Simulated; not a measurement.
# Ca2Ti2O6, PBE +U: a self-consistent calculation at fixed positions

Program: an electronic-structure code (development build), plane waves with its own PAW datasets. The cell matches entry 1011210 of the Crystallography Open Database, at 0.996 times its volume per atom.

## Input

Lengths are in Å, energies in eV and positions fractional. Keys for the starting density, mixing and convergence are left out.

```yaml
crystal:
  lattice:
    - [5.29434262, 5.35825019, 0.0]
    - [2.64717131, -2.6791251, 0.0]
    - [0.0, 0.0, -3.77154509]
  atoms:
    - { symbol: Ca, position: [0.25, 0.5, 0.0] }
    - { symbol: Ca, position: [0.75, 0.5, 0.0] }
    - { symbol: Ti, position: [0.0, 0.0, 0.5] }
    - { symbol: Ti, position: [0.5, 0.0, 0.5] }
    - { symbol: O, position: [0.0, 0.0, 0.0] }
    - { symbol: O, position: [0.5, 0.0, 0.0] }
    - { symbol: O, position: [0.25, 0.0, 0.5] }
    - { symbol: O, position: [0.75, 0.0, 0.5] }
    - { symbol: O, position: [0.0, 0.5, 0.5] }
    - { symbol: O, position: [0.5, 0.5, 0.5] }
kpoints:
  mp_grid: { grid: [3, 5, 5], shift: [0.5, 0.0, 0.0] }
magnetization:
  spin_polarized: true
scf:
  occupations: { method: gaussian, width: 0.1998 }
hamiltonian:
  pseudopotentials: { kind: paw }
  xc: pbe
  hubbard: { projectors: atomic, sites: [{ species: Ti, l: d, u_eff: 5.96 }] }
basis:
  ecutwfc: 420
```

## Result

- Free energy: -12039.3788 eV per cell, -1203.9379 eV per atom (its zero depends on the PAW datasets)
- Energy extrapolated to zero smearing: -12039.3788 eV per cell
- Valence electrons: 80
- k-points at the start of the run: 24
- Spin: collinear, with every site's spin moment under 0.01 μB

Electrons near each atom are the smooth valence density's integral over a sphere (radii in Å: Ca 1.40, Ti 1.40, O 0.95). The spheres may overlap, only waves up to 11 Å⁻¹ are summed, and the values aren't ionic charges.

| Atom | Electrons |
|---|---|
| Ca 1 | 8.42 |
| Ca 2 | 8.42 |
| Ti 3 | 12.73 |
| Ti 4 | 12.73 |
| O 5 | 5.82 |
| O 6 | 5.82 |
| O 7 | 5.82 |
| O 8 | 5.82 |
| O 9 | 5.82 |
| O 10 | 5.82 |

Long-wave Fourier components of the smooth valence density, as the integral over the cell of the density times exp(-iG·r), in electrons:

| h k l | d, Å | Re | Im |
|---|---|---|---|
| 0 0 1 | 3.772 | -13.6 | 0.00 |
| 0 1 0 | 3.766 | 13.6 | 0.00 |
| 2 0 0 | 3.766 | 13.6 | 0.00 |
| 2 -1 0 | 2.679 | 14.7 | 0.00 |
| 0 1 1 | 2.665 | -14.7 | 0.00 |
| 0 1 -1 | 2.665 | -14.7 | 0.00 |
| 2 0 1 | 2.665 | -14.7 | 0.00 |
| 2 0 -1 | 2.665 | -14.7 | 0.00 |
| 2 1 0 | 2.647 | 14.6 | 0.00 |
| 2 -1 1 | 2.184 | 18.1 | 0.00 |
| 2 -1 -1 | 2.184 | 18.1 | 0.00 |
| 2 1 1 | 2.167 | 17.9 | 0.00 |
| 2 1 -1 | 2.167 | 17.9 | 0.00 |
| 0 0 2 | 1.886 | 32.2 | 0.00 |

This state isn't known to be the ground state.
